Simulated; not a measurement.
# K4As4Pd2, r2SCAN: a self-consistent calculation at fixed positions

Program: an electronic-structure code (development build), plane waves with its own PAW datasets. The cell is a known structure type with other elements put in, then strained and with its atoms displaced. It was generated, and needn't be a real material.

## Input

Lengths are in Å, energies in eV and positions fractional. Keys for the starting density, mixing and convergence are left out.

```yaml
crystal:
  lattice:
    - [6.87857, 0.074724, -0.024084]
    - [3.360863, -7.104657, 0.014225]
    - [0.020944, 0.021765, -5.945707]
  atoms:
    - { symbol: K, position: [0.43583, 0.204581, 0.76469] }
    - { symbol: K, position: [0.622683, 0.850198, 0.265897] }
    - { symbol: K, position: [0.811758, 0.364611, 0.786557] }
    - { symbol: K, position: [0.216845, 0.566333, 0.20167] }
    - { symbol: As, position: [0.307137, 0.749529, 0.725491] }
    - { symbol: As, position: [0.711423, 0.242761, 0.267419] }
    - { symbol: As, position: [0.08596, 0.20925, 0.240745] }
    - { symbol: As, position: [0.909182, 0.824385, 0.737624] }
    - { symbol: Pd, position: [0.037314, 0.975697, 0.980779] }
    - { symbol: Pd, position: [0.990014, 0.044569, 0.495866] }
kpoints:
  mp_grid: { grid: [3, 3, 3], shift: [0.5, 0.5, 0.5] }
magnetization:
  spin_polarized: false
scf:
  occupations: { method: fermi_dirac }
  lower_state_search: "off"
hamiltonian:
  pseudopotentials: { kind: paw }
  xc: r2scan
basis:
  ecutwfc: 500
```

## Result

- Free energy: -39604.3822 eV per cell, -3960.4382 eV per atom (its zero depends on the PAW datasets)
- Energy extrapolated to zero smearing: -39604.3786 eV per cell
- Valence electrons: 132
- k-points at the start of the run: 14
- Spin: not polarised

Electrons near each atom are the smooth valence density's integral over a sphere (radii in Å: K 1.40, As 1.40, Pd 1.40). The spheres may overlap, only waves up to 11 Å⁻¹ are summed, and the values aren't ionic charges.

| Atom | Electrons |
|---|---|
| K 1 | 7.81 |
| K 2 | 7.81 |
| K 3 | 7.91 |
| K 4 | 7.85 |
| As 5 | 13.99 |
| As 6 | 14.15 |
| As 7 | 14.29 |
| As 8 | 14.26 |
| Pd 9 | 17.52 |
| Pd 10 | 17.62 |

Long-wave Fourier components of the smooth valence density, as the integral over the cell of the density times exp(-iG·r), in electrons:

| h k l | d, Å | Re | Im |
|---|---|---|---|
| 0 1 0 | 7.141 | 37.3 | -6.96 |
| 1 0 0 | 6.250 | 39.1 | -0.02 |
| 1 1 0 | 6.144 | 45.1 | -0.11 |
| 0 0 1 | 5.946 | -0.05 | 1.54 |
| 0 1 -1 | 4.585 | 26.0 | -0.01 |
| 0 1 1 | 4.553 | -32.0 | 5.48 |
| 1 0 1 | 4.328 | 6.86 | -6.27 |
| 1 0 -1 | 4.287 | -4.43 | -5.50 |
| 1 1 1 | 4.279 | -11.9 | 8.67 |
| 1 1 -1 | 4.266 | 8.72 | -5.22 |
| 1 -1 0 | 3.955 | 14.0 | 6.57 |
| 1 2 0 | 3.875 | 2.27 | -5.01 |
| 0 2 0 | 3.570 | -18.4 | 3.23 |
| 2 1 0 | 3.439 | 17.7 | -8.94 |

This state isn't known to be the ground state.
